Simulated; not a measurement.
# Li, r2SCAN: a self-consistent calculation at fixed positions

Program: an electronic-structure code (development build), plane waves with its own PAW datasets. The system is an isolated atom, molecule or cluster in a periodic box.

## Input

Lengths are in Å, energies in eV and positions fractional. Keys for the starting density, mixing and convergence are left out.

```yaml
crystal:
  lattice:
    - [8.059156, 0.0, 0.0]
    - [0.0, 8.059156, 0.0]
    - [0.0, 0.0, 8.059156]
  atoms:
    - { symbol: Li, position: [0.5, 0.5, 0.5], spin: 1.0 }
kpoints:
  mp_grid: { grid: [1, 1, 1], shift: [0.0, 0.0, 0.0] }
magnetization:
  spin_polarized: true
scf:
  occupations: { method: cold, width: 0.0137 }
hamiltonian:
  pseudopotentials: { kind: paw }
  xc: r2scan
basis:
  ecutwfc: 500
```

## Result

- Free energy: -203.6943 eV per cell, -203.6943 eV per atom (its zero depends on the PAW datasets)
- Energy extrapolated to zero smearing: -203.6943 eV per cell
- Valence electrons: 3
- k-points at the start of the run: 1
- Spin: collinear
- Total spin moment of the cell: about 1.0 μB

Electrons near each atom are the smooth valence density's integral over a sphere (radii in Å: Li 1.40). The spheres may overlap, only waves up to 11 Å⁻¹ are summed, and the values aren't ionic charges. The spin moments are the program's own, from other spheres that don't overlap.

| Atom | Electrons | Spin moment, μB |
|---|---|---|
| Li 1 | 2.18 | 0.91 |

Long-wave Fourier components of the smooth valence density, as its integral over the cell times exp(-iG·r), in electrons:

| h k l | d, Å | Re | Im |
|---|---|---|---|
| 0 0 1 | 8.059 | -2.53 | 0.00 |
| 0 1 0 | 8.059 | -2.53 | 0.00 |
| 1 0 0 | 8.059 | -2.53 | 0.00 |
| 0 1 1 | 5.699 | 2.27 | 0.00 |
| 0 1 -1 | 5.699 | 2.27 | 0.00 |
| 1 0 1 | 5.699 | 2.27 | 0.00 |
| 1 0 -1 | 5.699 | 2.27 | 0.00 |
| 1 1 0 | 5.699 | 2.27 | 0.00 |
| 1 -1 0 | 5.699 | 2.27 | 0.00 |
| 1 1 1 | 4.653 | -2.10 | 0.00 |
| 1 1 -1 | 4.653 | -2.10 | 0.00 |
| 1 -1 1 | 4.653 | -2.10 | 0.00 |
| 1 -1 -1 | 4.653 | -2.10 | 0.00 |
| 0 0 2 | 4.030 | 2.00 | 0.00 |

This state isn't known to be the ground state.
